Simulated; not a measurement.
# Cr4O6, a composed functional: a self-consistent calculation at fixed positions

Program: an electronic-structure code (development build), plane waves with its own PAW datasets. The cell is strained, with displaced atoms. It was generated, and needn't be a real material.

## Input

Lengths are in Å, energies in eV and positions fractional. Keys for the starting density, mixing and convergence are left out.

```yaml
crystal:
  lattice:
    - [5.42171581, -0.00143037, -0.05405571]
    - [3.10859276, 4.39376132, -0.02502177]
    - [3.06810387, 1.60659966, 4.1161424]
  atoms:
    - { symbol: Cr, position: [0.10421246, 0.11265401, 0.08598486] }
    - { symbol: Cr, position: [0.38279262, 0.41077774, 0.39536226] }
    - { symbol: Cr, position: [0.89319178, 0.8766007, 0.9222622] }
    - { symbol: Cr, position: [0.61019654, 0.60732535, 0.58338342] }
    - { symbol: O, position: [0.69095823, 0.78926129, 0.27208405] }
    - { symbol: O, position: [0.2578266, 0.69213415, 0.79345774] }
    - { symbol: O, position: [0.76132627, 0.28457154, 0.70367465] }
    - { symbol: O, position: [0.29802023, 0.22007232, 0.77189517] }
    - { symbol: O, position: [0.77505507, 0.30104571, 0.18966182] }
    - { symbol: O, position: [0.20815264, 0.75774899, 0.31429343] }
kpoints:
  mp_grid: { grid: [4, 5, 4], shift: [0.0, 0.0, 0.0] }
magnetization:
  spin_polarized: false
scf:
  occupations: { method: fermi_dirac, width: 0.0443 }
  lower_state_search: "off"
hamiltonian:
  pseudopotentials: { kind: paw }
  xc: { exchange: r2scan, correlation: pbe }
basis:
  ecutwfc: 500
```

## Result

- Free energy: -16913.0842 eV per cell, -1691.3084 eV per atom (its zero depends on the PAW datasets)
- Energy extrapolated to zero smearing: -16913.0639 eV per cell
- Valence electrons: 92
- k-points at the start of the run: 42
- Spin: not polarised

Electrons near each atom are the smooth valence density's integral over a sphere (radii in Å: Cr 1.40, O 0.95). The spheres may overlap, only waves up to 11 Å⁻¹ are summed, and the values aren't ionic charges.

| Atom | Electrons |
|---|---|
| Cr 1 | 19.44 |
| Cr 2 | 17.39 |
| Cr 3 | 17.13 |
| Cr 4 | 20.24 |
| O 5 | 7.00 |
| O 6 | 6.34 |
| O 7 | 6.67 |
| O 8 | 6.65 |
| O 9 | 6.47 |
| O 10 | 6.51 |

Long-wave Fourier components of the smooth valence density, as its integral over the cell times exp(-iG·r), in electrons:

| h k l | d, Å | Re | Im |
|---|---|---|---|
| 1 1 1 | 4.556 | -2.89 | 0.41 |
| 1 0 0 | 4.150 | -0.35 | -0.27 |
| 0 0 1 | 4.144 | 0.71 | -1.31 |
| 0 1 0 | 4.095 | -3.80 | 1.54 |
| 1 1 0 | 3.696 | 17.5 | -1.21 |
| 0 1 1 | 3.649 | 22.9 | -4.03 |
| 1 0 1 | 3.632 | 22.6 | -1.52 |
| 2 1 1 | 2.698 | -37.3 | -1.47 |
| 1 1 2 | 2.676 | -34.4 | -2.38 |
| 1 2 1 | 2.674 | -37.1 | -0.78 |
| 1 0 -1 | 2.525 | 25.4 | 0.74 |
| 0 1 -1 | 2.495 | 24.1 | -1.58 |
| 1 -1 0 | 2.483 | 24.6 | 0.47 |
| 2 2 1 | 2.328 | -0.24 | -0.94 |

This state isn't known to be the ground state.
